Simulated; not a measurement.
# Ag8, LDA with spin-orbit coupling: a self-consistent calculation at fixed positions

Program: an electronic-structure code (development build), plane waves with its own PAW datasets. The cell is strained, with displaced atoms. It was generated, and needn't be a real material.

## Input

Lengths are in Å, energies in eV and positions fractional. Keys for the starting density, mixing and convergence are left out.

```yaml
crystal:
  lattice:
    - [-4.141749, -4.031572, 0.027669]
    - [4.188272, -0.074192, 4.154148]
    - [-4.180694, 0.011276, 4.14657]
  atoms:
    - { symbol: Ag, position: [0.989151, 0.999513, 0.011873] }
    - { symbol: Ag, position: [0.982098, 0.500218, 0.988103] }
    - { symbol: Ag, position: [0.473597, 0.975518, 0.477152] }
    - { symbol: Ag, position: [0.0242, 0.03104, 0.514778] }
    - { symbol: Ag, position: [0.478518, 0.4866, 0.532338] }
    - { symbol: Ag, position: [0.985462, 0.490254, 0.537074] }
    - { symbol: Ag, position: [0.480926, 0.016379, 0.030936] }
    - { symbol: Ag, position: [0.530348, 0.490399, 0.986241] }
kpoints:
  mp_grid: { grid: [5, 4, 4], shift: [0.0, 0.5, 0.5] }
magnetization:
  noncollinear: true
  spin_orbit: true
scf:
  occupations: { method: fermi_dirac }
hamiltonian:
  pseudopotentials: { kind: paw_fr }
  xc: lda
basis:
  ecutwfc: 420
```

## Result

- Free energy: -59682.1120 eV per cell, -7460.2640 eV per atom (its zero depends on the PAW datasets)
- Energy extrapolated to zero smearing: -59682.0819 eV per cell
- Valence electrons: 152
- k-points at the start of the run: 40
- Spin: spinor wavefunctions, with every site's spin moment under 0.01 μB

Electrons near each atom are the smooth valence density's integral over a sphere (radii in Å: Ag 1.40). The spheres may overlap, only waves up to 11 Å⁻¹ are summed, and the values aren't ionic charges.

| Atom | Electrons |
|---|---|
| Ag 1 | 18.07 |
| Ag 2 | 18.14 |
| Ag 3 | 18.14 |
| Ag 4 | 18.11 |
| Ag 5 | 18.08 |
| Ag 6 | 18.15 |
| Ag 7 | 18.14 |
| Ag 8 | 18.16 |

Long-wave Fourier components of the smooth valence density, as its integral over the cell times exp(-iG·r), in electrons:

| h k l | d, Å | Re | Im |
|---|---|---|---|
| 0 1 0 | 4.836 | -0.46 | -5.53 |
| 0 0 1 | 4.781 | 0.54 | 4.41 |
| 1 0 1 | 4.764 | -0.30 | 15.6 |
| 1 -1 0 | 4.720 | -0.06 | -7.43 |
| 1 -1 1 | 4.184 | -0.23 | -3.56 |
| 0 1 1 | 4.150 | 0.46 | -13.4 |
| 1 0 0 | 4.073 | 0.36 | -1.65 |
| 0 1 -1 | 2.949 | -1.03 | 11.7 |
| 1 -2 0 | 2.949 | 0.93 | 6.77 |
| 1 0 2 | 2.944 | 0.13 | -5.05 |
| 1 1 1 | 2.929 | 0.23 | 8.94 |
| 2 -1 1 | 2.889 | 1.97 | 0.17 |
| 1 -1 -1 | 2.885 | 0.22 | -10.9 |
| 1 -2 1 | 2.534 | 0.36 | 1.70 |

This state isn't known to be the ground state.
